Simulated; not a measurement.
# Sb2Pd3, HSE06: a self-consistent calculation at fixed positions

Program: an electronic-structure code (development build), plane waves with its own PAW datasets. The cell is a known structure type with other elements put in, at an estimated volume. It was generated, and needn't be a real material.

## Input

Lengths are in Å, energies in eV and positions fractional. Keys for the starting density, mixing and convergence are left out.

```yaml
crystal:
  lattice:
    - [1.81765211, 3.14826426, 0.0]
    - [-1.81765211, 3.14826426, 0.0]
    - [0.0, -2.09884284, 8.65573481]
  atoms:
    - { symbol: Sb, position: [0.3988, 0.3988, 0.1964] }
    - { symbol: Sb, position: [0.6012, 0.6012, 0.8036] }
    - { symbol: Pd, position: [0.7872, 0.7872, 0.3616], spin: 1.0 }
    - { symbol: Pd, position: [0.2128, 0.2128, 0.6384], spin: 1.0 }
    - { symbol: Pd, position: [0.0, 0.0, 0.0], spin: 1.0 }
kpoints:
  mp_grid: { grid: [4, 4, 1], shift: [0, 0, 0] }
magnetization:
  spin_polarized: true
scf:
  occupations: { method: cold, width: 0.0193 }
hamiltonian:
  pseudopotentials: { kind: paw }
  xc: hse06
basis:
  ecutwfc: 420
```

## Result

The hybrid ran on the mesh above. Its free energy and density were then corrected to a 6×6×2 mesh, by adding the change that a PBE run showed between the two meshes.

- Free energy: -33904.2554 eV per cell, -6780.8511 eV per atom (its zero depends on the PAW datasets)
- Valence electrons: 84
- k-points at the start of the run: 7
- Spin: collinear
- Total spin moment of the cell: about 0.0 μB

Electrons near each atom are the smooth valence density's integral over a sphere (radii in Å: Sb 1.40, Pd 1.40). The spheres may overlap, only waves up to 11 Å⁻¹ are summed, and the values aren't ionic charges. The spin moments are the program's own, from other spheres that don't overlap.

| Atom | Electrons | Spin moment, μB |
|---|---|---|
| Sb 1 | 13.29 | 0.01 |
| Sb 2 | 13.29 | 0.01 |
| Pd 3 | 17.42 | 0.02 |
| Pd 4 | 17.42 | 0.02 |
| Pd 5 | 17.52 | 0.01 |

Long-wave Fourier components of the smooth valence density, as its integral over the cell times exp(-iG·r), in electrons:

| h k l | d, Å | Re | Im |
|---|---|---|---|
| 0 0 1 | 8.656 | 4.22 | 0.00 |
| 0 0 2 | 4.328 | -8.04 | 0.00 |
| 1 1 -1 | 3.125 | 2.89 | 0.00 |
| 0 1 0 | 3.125 | 2.90 | 0.00 |
| 1 0 0 | 3.125 | 2.90 | 0.00 |
| 0 1 -1 | 3.060 | -4.05 | 0.00 |
| 1 0 -1 | 3.060 | -4.05 | 0.00 |
| 1 1 0 | 3.060 | -4.06 | 0.00 |
| 0 0 3 | 2.885 | 16.5 | 0.00 |
| 1 1 -2 | 2.833 | 10.6 | 0.00 |
| 0 1 1 | 2.833 | 10.6 | 0.00 |
| 1 0 1 | 2.833 | 10.6 | 0.00 |
| 1 1 1 | 2.692 | 46.2 | 0.00 |
| 0 1 -2 | 2.692 | 46.2 | 0.00 |

This state isn't known to be the ground state.
